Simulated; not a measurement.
# Ru2Ca2S2O2, PBEsol with spin-orbit coupling: a self-consistent calculation at fixed positions

Program: an electronic-structure code (development build), plane waves with its own PAW datasets. The cell is a known structure type with other elements put in, then strained and with its atoms displaced. It was generated, and needn't be a real material.

## Input

Lengths are in Å, energies in eV and positions fractional. Keys for the starting density, mixing and convergence are left out.

```yaml
crystal:
  lattice:
    - [1.875258, 3.257225, -0.006127]
    - [-1.876542, 3.257966, 0.000701]
    - [-0.020653, -0.009476, 11.388571]
  atoms:
    - { symbol: Ru, position: [0.028183, 0.938345, 0.446636], spin: 2, spin_axis: [-0.00181, -0.00083, 1.0] }
    - { symbol: Ru, position: [0.010843, 0.006854, 0.931052], spin: 2, spin_axis: [-0.00181, -0.00083, 1.0] }
    - { symbol: Ca, position: [0.346016, 0.351592, 0.707636] }
    - { symbol: Ca, position: [0.633422, 0.694576, 0.205234] }
    - { symbol: S, position: [0.642922, 0.667171, 0.525538] }
    - { symbol: S, position: [0.263792, 0.395876, 0.02614] }
    - { symbol: O, position: [0.988235, 0.009568, 0.262673] }
    - { symbol: O, position: [0.958, 0.040957, 0.775535] }
kpoints:
  mp_grid: { grid: [6, 6, 2], shift: [0.0, 0.0, 0.0] }
magnetization:
  noncollinear: true
  spin_orbit: true
scf:
  occupations: { method: fermi_dirac }
hamiltonian:
  pseudopotentials: { kind: paw_fr }
  xc: pbesol
basis:
  ecutwfc: 420
```

## Result

- Free energy: -18119.8384 eV per cell, -2264.9798 eV per atom (its zero depends on the PAW datasets)
- Energy extrapolated to zero smearing: -18119.7667 eV per cell
- Valence electrons: 76
- k-points at the start of the run: 72
- Spin: spinor wavefunctions, with every site's spin moment under 0.01 μB

Electrons near each atom are the smooth valence density's integral over a sphere (radii in Å: Ru 1.40, Ca 1.40, S 1.32, O 0.95). The spheres may overlap, only waves up to 11 Å⁻¹ are summed, and the values aren't ionic charges.

| Atom | Electrons |
|---|---|
| Ru 1 | 15.19 |
| Ru 2 | 15.55 |
| Ca 3 | 8.62 |
| Ca 4 | 8.64 |
| S 5 | 5.59 |
| S 6 | 5.47 |
| O 7 | 5.63 |
| O 8 | 5.79 |

Long-wave Fourier components of the smooth valence density, as its integral over the cell times exp(-iG·r), in electrons:

| h k l | d, Å | Re | Im |
|---|---|---|---|
| 0 0 1 | 11.389 | 0.04 | 1.31 |
| 0 0 2 | 5.694 | 3.94 | 10.0 |
| 0 0 3 | 3.796 | -4.43 | 1.70 |
| 1 1 0 | 3.258 | 22.3 | 1.24 |
| 0 1 0 | 3.252 | 19.6 | 3.59 |
| 1 0 0 | 3.251 | 20.1 | -2.07 |
| 1 1 -1 | 3.133 | 7.69 | -2.81 |
| 1 1 1 | 3.131 | -8.93 | 0.76 |
| 1 0 -1 | 3.129 | -5.59 | -2.16 |
| 0 1 1 | 3.129 | 11.6 | -5.72 |
| 0 1 -1 | 3.125 | -11.2 | -4.99 |
| 1 0 1 | 3.123 | 8.12 | -0.12 |
| 0 0 4 | 2.847 | 17.1 | 20.9 |
| 1 1 -2 | 2.830 | 6.52 | -17.0 |

This state isn't known to be the ground state.
